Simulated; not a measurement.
# F2In4S8, PBE: a self-consistent calculation at fixed positions

Program: an electronic-structure code (development build), plane waves with its own PAW datasets. The cell is a known structure type with other elements put in, then strained and with its atoms displaced. It was generated, and needn't be a real material.

## Input

Lengths are in Å, energies in eV and positions fractional. Keys for the starting density, mixing and convergence are left out.

```yaml
crystal:
  lattice:
    - [0.122965, 5.275022, 5.051951]
    - [5.33229, 0.010825, 5.164092]
    - [5.312033, 5.366905, 0.031082]
  atoms:
    - { symbol: F, position: [0.014443, 0.967973, 0.982919] }
    - { symbol: F, position: [0.256187, 0.228168, 0.284804] }
    - { symbol: In, position: [0.676599, 0.595628, 0.590136] }
    - { symbol: In, position: [0.086357, 0.644865, 0.620582] }
    - { symbol: In, position: [0.601354, 0.602412, 0.14645] }
    - { symbol: In, position: [0.673389, 0.11675, 0.609174] }
    - { symbol: S, position: [0.371431, 0.34425, 0.427723] }
    - { symbol: S, position: [0.417111, 0.853811, 0.843846] }
    - { symbol: S, position: [0.375114, 0.343901, 0.856596] }
    - { symbol: S, position: [0.836209, 0.419272, 0.851333] }
    - { symbol: S, position: [0.862668, 0.384008, 0.385846] }
    - { symbol: S, position: [0.82943, 0.88219, 0.883909] }
    - { symbol: S, position: [0.35452, 0.8649, 0.394455] }
    - { symbol: S, position: [0.831711, 0.860989, 0.418907] }
kpoints:
  mp_grid: { grid: [3, 3, 3], shift: [0.5, 0.0, 0.5] }
magnetization:
  spin_polarized: false
scf:
  occupations: { method: fermi_dirac }
  lower_state_search: "off"
hamiltonian:
  pseudopotentials: { kind: paw }
  xc: pbe
basis:
  ecutwfc: 420
```

## Result

- Free energy: -31218.3300 eV per cell, -2229.8807 eV per atom (its zero depends on the PAW datasets)
- Energy extrapolated to zero smearing: -31218.1564 eV per cell
- Valence electrons: 114
- k-points at the start of the run: 14
- Spin: not polarised

Electrons near each atom are the smooth valence density's integral over a sphere (radii in Å: F 0.96, In 1.40, S 1.32). The spheres may overlap, only waves up to 11 Å⁻¹ are summed, and the values aren't ionic charges.

| Atom | Electrons |
|---|---|
| F 1 | 6.50 |
| F 2 | 6.53 |
| In 3 | 12.01 |
| In 4 | 11.63 |
| In 5 | 11.49 |
| In 6 | 11.82 |
| S 7 | 5.19 |
| S 8 | 5.08 |
| S 9 | 5.11 |
| S 10 | 5.45 |
| S 11 | 5.52 |
| S 12 | 5.29 |
| S 13 | 5.16 |
| S 14 | 5.55 |

Long-wave Fourier components of the smooth valence density, as its integral over the cell times exp(-iG·r), in electrons:

| h k l | d, Å | Re | Im |
|---|---|---|---|
| 1 1 1 | 6.090 | -8.64 | -9.33 |
| 0 1 0 | 6.077 | -9.51 | 9.76 |
| 0 0 1 | 6.040 | -17.8 | 10.3 |
| 1 0 0 | 5.902 | -6.56 | 16.3 |
| 1 0 1 | 5.314 | -7.13 | 0.95 |
| 0 1 1 | 5.258 | 1.12 | 3.12 |
| 1 1 0 | 5.091 | -1.36 | -0.24 |
| 1 1 2 | 3.775 | 12.0 | -0.30 |
| 1 2 1 | 3.709 | 10.9 | 5.76 |
| 0 1 -1 | 3.706 | 11.7 | -0.18 |
| 1 -1 0 | 3.701 | 11.9 | -7.67 |
| 2 1 1 | 3.647 | 11.2 | 0.82 |
| 1 0 -1 | 3.607 | 10.5 | -9.24 |
| 1 0 2 | 3.212 | 20.0 | 13.4 |

This state isn't known to be the ground state.
